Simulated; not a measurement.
# Sr2O4, ωPBEh: a self-consistent calculation at fixed positions

Program: an electronic-structure code (development build), plane waves with its own PAW datasets. The cell is a crystal's, with a point defect. It was generated, and needn't be a real material.

## Input

Lengths are in Å, energies in eV and positions fractional. Keys for the starting density, mixing and convergence are left out.

```yaml
crystal:
  lattice:
    - [0.024891, 3.932961, 0.084717]
    - [3.862397, 0.024891, 0.104993]
    - [1.771293, 1.839859, -6.183866]
  atoms:
    - { symbol: Sr, position: [0.449831, 0.376335, 0.28176] }
    - { symbol: Sr, position: [0.661025, 0.671311, 0.752846] }
    - { symbol: O, position: [0.484074, 0.038216, 0.994189] }
    - { symbol: O, position: [0.043881, 0.50665, 0.975266] }
    - { symbol: O, position: [0.168802, 0.133049, 0.617991] }
    - { symbol: O, position: [0.774759, 0.829551, 0.342401] }
kpoints:
  mp_grid: { grid: [3, 4, 2], shift: [0, 0, 0] }
magnetization:
  spin_polarized: false
scf:
  occupations: { method: fermi_dirac }
hamiltonian:
  pseudopotentials: { kind: paw }
  xc: wpbeh
basis:
  ecutwfc: 420
```

## Result

The hybrid ran on the mesh above. Its free energy and density were then corrected to a 5×5×3 mesh, by adding the change that a PBE run showed between the two meshes.

- Free energy: -9355.2239 eV per cell, -1559.2040 eV per atom (its zero depends on the PAW datasets)
- Valence electrons: 44
- k-points at the start of the run: 14
- Spin: not polarised

Electrons near each atom are the smooth valence density's integral over a sphere (radii in Å: Sr 1.40, O 0.95). The spheres may overlap, only waves up to 11 Å⁻¹ are summed, and the values aren't ionic charges.

| Atom | Electrons |
|---|---|
| Sr 1 | 8.19 |
| Sr 2 | 8.15 |
| O 3 | 5.35 |
| O 4 | 5.35 |
| O 5 | 5.44 |
| O 6 | 5.44 |

Long-wave Fourier components of the smooth valence density, as its integral over the cell times exp(-iG·r), in electrons:

| h k l | d, Å | Re | Im |
|---|---|---|---|
| 0 0 1 | 6.267 | 2.48 | 0.30 |
| 1 0 0 | 3.797 | -5.74 | 1.90 |
| 0 1 0 | 3.745 | -1.34 | 0.78 |
| 1 0 1 | 3.705 | -0.83 | 3.02 |
| 0 1 1 | 3.632 | -5.95 | 1.18 |
| 0 0 2 | 3.134 | -2.18 | 3.42 |
| 1 0 -1 | 2.926 | -2.54 | -4.00 |
| 0 1 -1 | 2.914 | -1.14 | -0.60 |
| 1 0 2 | 2.803 | -1.32 | -8.19 |
| 1 1 1 | 2.768 | 6.41 | -0.29 |
| 0 1 2 | 2.761 | -1.34 | -6.80 |
| 1 -1 0 | 2.738 | 7.81 | -1.53 |
| 1 1 0 | 2.600 | -12.1 | 0.51 |
| 1 -1 1 | 2.517 | -13.0 | -0.99 |

This state isn't known to be the ground state.
